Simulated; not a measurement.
# MnO, a composed functional: a self-consistent calculation at fixed positions

Program: an electronic-structure code (development build), plane waves with its own PAW datasets. The cell matches entry 1514114 of the Crystallography Open Database, at 0.983 times its volume per atom.

## Input

Lengths are in Å, energies in eV and positions fractional. Keys for the starting density, mixing and convergence are left out.

```yaml
crystal:
  lattice:
    - [0.0, 2.208382, 2.208382]
    - [2.208382, 0.0, 2.208382]
    - [2.208382, 2.208382, 0.0]
  atoms:
    - { symbol: Mn, position: [0.0, 0.0, 0.0], spin: 4.5 }
    - { symbol: O, position: [0.5, 0.5, 0.5] }
kpoints:
  mp_grid: { grid: [7, 7, 7], shift: [0, 0, 0] }
magnetization:
  spin_polarized: true
scf:
  occupations: { method: fermi_dirac }
hamiltonian:
  pseudopotentials: { kind: paw }
  xc:
    exchange: pbe
    correlation: pbe
    exx: [{ coeff: 0.394, omega: 0.965 }, { coeff: 0.079 }]
basis:
  ecutwfc: 420
```

## Result

- Free energy: -4466.1698 eV per cell, -2233.0849 eV per atom (its zero depends on the PAW datasets)
- Energy extrapolated to zero smearing: -4466.1697 eV per cell
- Valence electrons: 21
- k-points at the start of the run: 20
- Spin: collinear
- Total spin moment of the cell: about 5.0 μB

Electrons near each atom are the smooth valence density's integral over a sphere (radii in Å: Mn 1.40, O 0.95). The spheres may overlap, only waves up to 11 Å⁻¹ are summed, and the values aren't ionic charges. The spin moments are the program's own, from other spheres that don't overlap.

| Atom | Electrons | Spin moment, μB |
|---|---|---|
| Mn 1 | 14.21 | 4.30 |
| O 2 | 5.74 | 0.23 |

Long-wave Fourier components of the smooth valence density, as its integral over the cell times exp(-iG·r), in electrons:

| h k l | d, Å | Re | Im |
|---|---|---|---|
| 0 0 1 | 2.550 | 5.33 | 0.00 |
| 0 1 0 | 2.550 | 5.33 | 0.00 |
| 1 0 0 | 2.550 | 5.33 | 0.00 |
| 1 1 1 | 2.550 | 5.33 | 0.00 |
| 0 1 1 | 2.208 | 11.8 | 0.00 |
| 1 0 1 | 2.208 | 11.8 | 0.00 |
| 1 1 0 | 2.208 | 11.8 | 0.00 |
| 0 1 -1 | 1.562 | 7.59 | 0.00 |
| 1 0 -1 | 1.562 | 7.59 | 0.00 |
| 1 1 2 | 1.562 | 7.59 | 0.00 |
| 1 2 1 | 1.562 | 7.59 | 0.00 |
| 1 -1 0 | 1.562 | 7.59 | 0.00 |
| 2 1 1 | 1.562 | 7.59 | 0.00 |
| 0 1 2 | 1.332 | 3.05 | 0.00 |

This state isn't known to be the ground state.
